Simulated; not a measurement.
# NH3, r2SCAN: a self-consistent calculation at fixed positions

Program: an electronic-structure code (development build), plane waves with its own PAW datasets. The system is an isolated atom, molecule or cluster in a periodic box.

## Input

Lengths are in Å, energies in eV and positions fractional. Keys for the starting density, mixing and convergence are left out.

```yaml
crystal:
  lattice:
    - [8.919286, 0.0, 0.0]
    - [0.0, 8.840969, 0.0]
    - [0.0, 0.0, 7.944188]
  atoms:
    - { symbol: "N", position: [0.513548569, 0.522324601, 0.536306754] }
    - { symbol: H, position: [0.586999882, 0.583341354, 0.463693246] }
    - { symbol: H, position: [0.413000118, 0.529488216, 0.474703105] }
    - { symbol: H, position: [0.550330924, 0.416658646, 0.528573866] }
kpoints:
  mp_grid: { grid: [1, 1, 1], shift: [0.0, 0.0, 0.0] }
magnetization:
  spin_polarized: false
scf:
  occupations: { method: fixed }
  lower_state_search: "off"
hamiltonian:
  pseudopotentials: { kind: paw }
  xc: r2scan
basis:
  ecutwfc: 500
```

## Result

- Free energy: -433.6346 eV per cell, -108.4087 eV per atom (its zero depends on the PAW datasets)
- Valence electrons: 8
- k-points at the start of the run: 1
- Spin: not polarised

Electrons near each atom are the smooth valence density's integral over a sphere (radii in Å: N 1.02, H 0.66). The spheres may overlap, only waves up to 11 Å⁻¹ are summed, and the values aren't ionic charges.

| Atom | Electrons |
|---|---|
| N 1 | 5.46 |
| H 2 | 0.95 |
| H 3 | 0.95 |
| H 4 | 1.01 |

Long-wave Fourier components of the smooth valence density, as its integral over the cell times exp(-iG·r), in electrons:

| h k l | d, Å | Re | Im |
|---|---|---|---|
| 1 0 0 | 8.919 | -7.34 | 0.69 |
| 0 1 0 | 8.841 | -7.33 | 0.90 |
| 0 0 1 | 7.944 | -7.25 | 1.07 |
| 1 1 0 | 6.279 | 6.67 | -1.39 |
| 1 -1 0 | 6.279 | 6.81 | 0.22 |
| 1 0 1 | 5.932 | 6.56 | -1.66 |
| 1 0 -1 | 5.932 | 6.77 | 0.42 |
| 0 1 1 | 5.909 | 6.61 | -1.81 |
| 0 1 -1 | 5.909 | 6.71 | 0.20 |
| 1 1 1 | 4.926 | -5.91 | 2.24 |
| 1 1 -1 | 4.926 | -6.23 | 0.25 |
| 1 -1 1 | 4.926 | -6.15 | 0.75 |
| 1 -1 -1 | 4.926 | -6.24 | -1.13 |
| 2 0 0 | 4.460 | 5.70 | -1.16 |

This state isn't known to be the ground state.
